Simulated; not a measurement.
# Mg2B7Bi3, PBE: a self-consistent calculation at fixed positions

Program: an electronic-structure code (development build), plane waves with its own PAW datasets. The cell is a stack of two films. It was generated, and needn't be a real material.

## Input

Lengths are in Å, energies in eV and positions fractional. Keys for the starting density, mixing and convergence are left out.

```yaml
crystal:
  lattice:
    - [3.472342, 0.029622, 0.026366]
    - [-1.761824, -3.021337, 0.020764]
    - [0.133534, -0.198524, 17.363976]
  atoms:
    - { symbol: Mg, position: [0.862689, 0.558458, 0.120697] }
    - { symbol: Mg, position: [0.868532, 0.556786, 0.28888] }
    - { symbol: B, position: [0.533599, 0.918111, 0.039258] }
    - { symbol: B, position: [0.52465, 0.905876, 0.202947] }
    - { symbol: B, position: [0.177811, 0.223383, 0.037998] }
    - { symbol: B, position: [0.191539, 0.229287, 0.206086] }
    - { symbol: B, position: [0.760037, 0.523537, 0.423346] }
    - { symbol: B, position: [0.08862, 0.191847, 0.636623] }
    - { symbol: B, position: [0.41422, 0.862714, 0.85049] }
    - { symbol: Bi, position: [0.101439, 0.205119, 0.469518] }
    - { symbol: Bi, position: [0.406494, 0.874577, 0.689139] }
    - { symbol: Bi, position: [0.74988, 0.542295, 0.904797] }
kpoints:
  mp_grid: { grid: [6, 6, 1], shift: [0.5, 0.0, 0.0] }
magnetization:
  spin_polarized: false
scf:
  occupations: { method: fermi_dirac, width: 0.0265 }
  lower_state_search: "off"
hamiltonian:
  pseudopotentials: { kind: paw }
  xc: pbe
basis:
  ecutwfc: 420
```

## Result

- Free energy: -42117.3693 eV per cell, -3509.7808 eV per atom (its zero depends on the PAW datasets)
- Energy extrapolated to zero smearing: -42117.3633 eV per cell
- Valence electrons: 86
- k-points at the start of the run: 18
- Spin: not polarised

Electrons near each atom are the smooth valence density's integral over a sphere (radii in Å: Mg 1.40, B 1.15, Bi 1.40). The spheres may overlap, only waves up to 11 Å⁻¹ are summed, and the values aren't ionic charges.

| Atom | Electrons |
|---|---|
| Mg 1 | 9.36 |
| Mg 2 | 9.13 |
| B 3 | 2.66 |
| B 4 | 2.76 |
| B 5 | 2.66 |
| B 6 | 2.76 |
| B 7 | 3.10 |
| B 8 | 2.88 |
| B 9 | 2.85 |
| Bi 10 | 13.24 |
| Bi 11 | 13.20 |
| Bi 12 | 13.19 |

Long-wave Fourier components of the smooth valence density, as its integral over the cell times exp(-iG·r), in electrons:

| h k l | d, Å | Re | Im |
|---|---|---|---|
| 0 0 1 | 17.359 | 1.57 | -1.07 |
| 0 0 2 | 8.680 | 0.62 | 0.05 |
| 0 0 3 | 5.786 | -2.28 | -0.39 |
| 0 0 4 | 4.340 | -3.79 | 19.4 |
| 0 0 5 | 3.472 | -29.4 | -15.3 |
| 1 -1 0 | 3.029 | -3.89 | -12.2 |
| 0 1 0 | 3.006 | -10.5 | 3.78 |
| 1 -1 1 | 2.985 | -11.3 | -15.7 |
| 1 0 0 | 2.984 | 7.66 | 7.44 |
| 1 -1 -1 | 2.983 | 3.51 | -8.55 |
| 0 1 1 | 2.973 | -14.5 | 20.4 |
| 1 0 1 | 2.953 | 3.99 | -1.30 |
| 0 1 -1 | 2.950 | -6.31 | -2.92 |
| 1 0 -1 | 2.929 | -12.0 | 26.7 |

This state isn't known to be the ground state.
